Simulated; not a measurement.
# Ni4K4O12, PBE +U: a self-consistent calculation at fixed positions

Program: an electronic-structure code (development build), plane waves with its own PAW datasets. The cell is a known structure type with other elements put in, at an estimated volume. It was generated, and needn't be a real material.

## Input

Lengths are in Å, energies in eV and positions fractional. Keys for the starting density, mixing and convergence are left out.

```yaml
crystal:
  lattice:
    - [5.67073926, 0.0, 0.0]
    - [-2.83536963, 4.91100702, 0.0]
    - [0.0, 0.0, 9.69334653]
  atoms:
    - { symbol: Ni, position: [0.0, 0.0, 0.0], spin: 2.0 }
    - { symbol: Ni, position: [0.0, 0.0, 0.5], spin: 2.0 }
    - { symbol: Ni, position: [0.0, 0.0, 0.25], spin: 2.0 }
    - { symbol: Ni, position: [0.0, 0.0, 0.75], spin: 2.0 }
    - { symbol: K, position: [0.3333, 0.6667, 0.375], spin: 0.0 }
    - { symbol: K, position: [0.3333, 0.6667, 0.875], spin: 0.0 }
    - { symbol: K, position: [0.6666, 0.3333, 0.125], spin: 0.0 }
    - { symbol: K, position: [0.6666, 0.3333, 0.625], spin: 0.0 }
    - { symbol: O, position: [0.1462, 0.8538, 0.125], spin: 0.0 }
    - { symbol: O, position: [0.1462, 0.8538, 0.625], spin: 0.0 }
    - { symbol: O, position: [0.2924, 0.1462, 0.375], spin: 0.0 }
    - { symbol: O, position: [0.2924, 0.1462, 0.875], spin: 0.0 }
    - { symbol: O, position: [0.1462, 0.2924, 0.125], spin: 0.0 }
    - { symbol: O, position: [0.1462, 0.2924, 0.625], spin: 0.0 }
    - { symbol: O, position: [0.8538, 0.1462, 0.375], spin: 0.0 }
    - { symbol: O, position: [0.8538, 0.1462, 0.875], spin: 0.0 }
    - { symbol: O, position: [0.7076, 0.8538, 0.125], spin: 0.0 }
    - { symbol: O, position: [0.7076, 0.8538, 0.625], spin: 0.0 }
    - { symbol: O, position: [0.8538, 0.7076, 0.375], spin: 0.0 }
    - { symbol: O, position: [0.8538, 0.7076, 0.875], spin: 0.0 }
kpoints:
  mp_grid: { grid: [4, 4, 2], shift: [0.0, 0.0, 0.5] }
magnetization:
  spin_polarized: true
scf:
  occupations: { method: gaussian, width: 0.0223 }
hamiltonian:
  pseudopotentials: { kind: paw }
  xc: pbe
  hubbard:
    projectors: all-electron-ortho-atomic
    sites: [{ species: Ni, l: d, u_eff: 1.58 }]
basis:
  ecutwfc: 420
```

## Result

- Free energy: -36302.8371 eV per cell, -1815.1419 eV per atom (its zero depends on the PAW datasets)
- Energy extrapolated to zero smearing: -36302.8348 eV per cell
- Valence electrons: 180
- k-points at the start of the run: 7
- Spin: collinear
- Total spin moment of the cell: about 4.0 μB

Electrons near each atom are the smooth valence density's integral over a sphere (radii in Å: Ni 1.38, K 1.40, O 0.95). The spheres may overlap, only waves up to 11 Å⁻¹ are summed, and the values aren't ionic charges. The spin moments are the program's own, from other spheres that don't overlap.

| Atom | Electrons | Spin moment, μB |
|---|---|---|
| Ni 1 | 19.18 | 0.17 |
| Ni 2 | 19.18 | 0.17 |
| Ni 3 | 19.18 | 0.17 |
| Ni 4 | 19.18 | 0.17 |
| K 5 | 7.83 | 0.00 |
| K 6 | 7.83 | 0.00 |
| K 7 | 7.83 | 0.00 |
| K 8 | 7.83 | 0.00 |
| O 9 | 5.52 | 0.23 |
| O 10 | 5.52 | 0.23 |
| O 11 | 5.52 | 0.23 |
| O 12 | 5.52 | 0.23 |
| O 13 | 5.52 | 0.23 |
| O 14 | 5.52 | 0.23 |
| O 15 | 5.52 | 0.23 |
| O 16 | 5.52 | 0.23 |
| O 17 | 5.52 | 0.23 |
| O 18 | 5.52 | 0.23 |
| O 19 | 5.52 | 0.23 |
| O 20 | 5.52 | 0.23 |

Long-wave Fourier components of the smooth valence density, as its integral over the cell times exp(-iG·r), in electrons:

| h k l | d, Å | Re | Im |
|---|---|---|---|
| 0 1 0 | 4.911 | 69.7 | 0.00 |
| 1 0 0 | 4.911 | 69.7 | 0.00 |
| 1 -1 0 | 4.911 | 69.7 | 0.00 |
| 0 1 2 | 3.450 | -7.65 | 0.00 |
| 0 1 -2 | 3.450 | 7.65 | 0.00 |
| 1 0 2 | 3.450 | 7.64 | 0.01 |
| 1 0 -2 | 3.450 | -7.64 | -0.01 |
| 1 -1 2 | 3.450 | -7.64 | -0.01 |
| 1 -1 -2 | 3.450 | 7.64 | 0.01 |
| 1 1 0 | 2.835 | 56.6 | 0.01 |
| 1 -2 0 | 2.835 | 56.6 | 0.01 |
| 2 -1 0 | 2.835 | 56.6 | 0.01 |
| 0 2 0 | 2.455 | 19.1 | 0.00 |
| 2 0 0 | 2.455 | 19.1 | -0.01 |

This state isn't known to be the ground state.
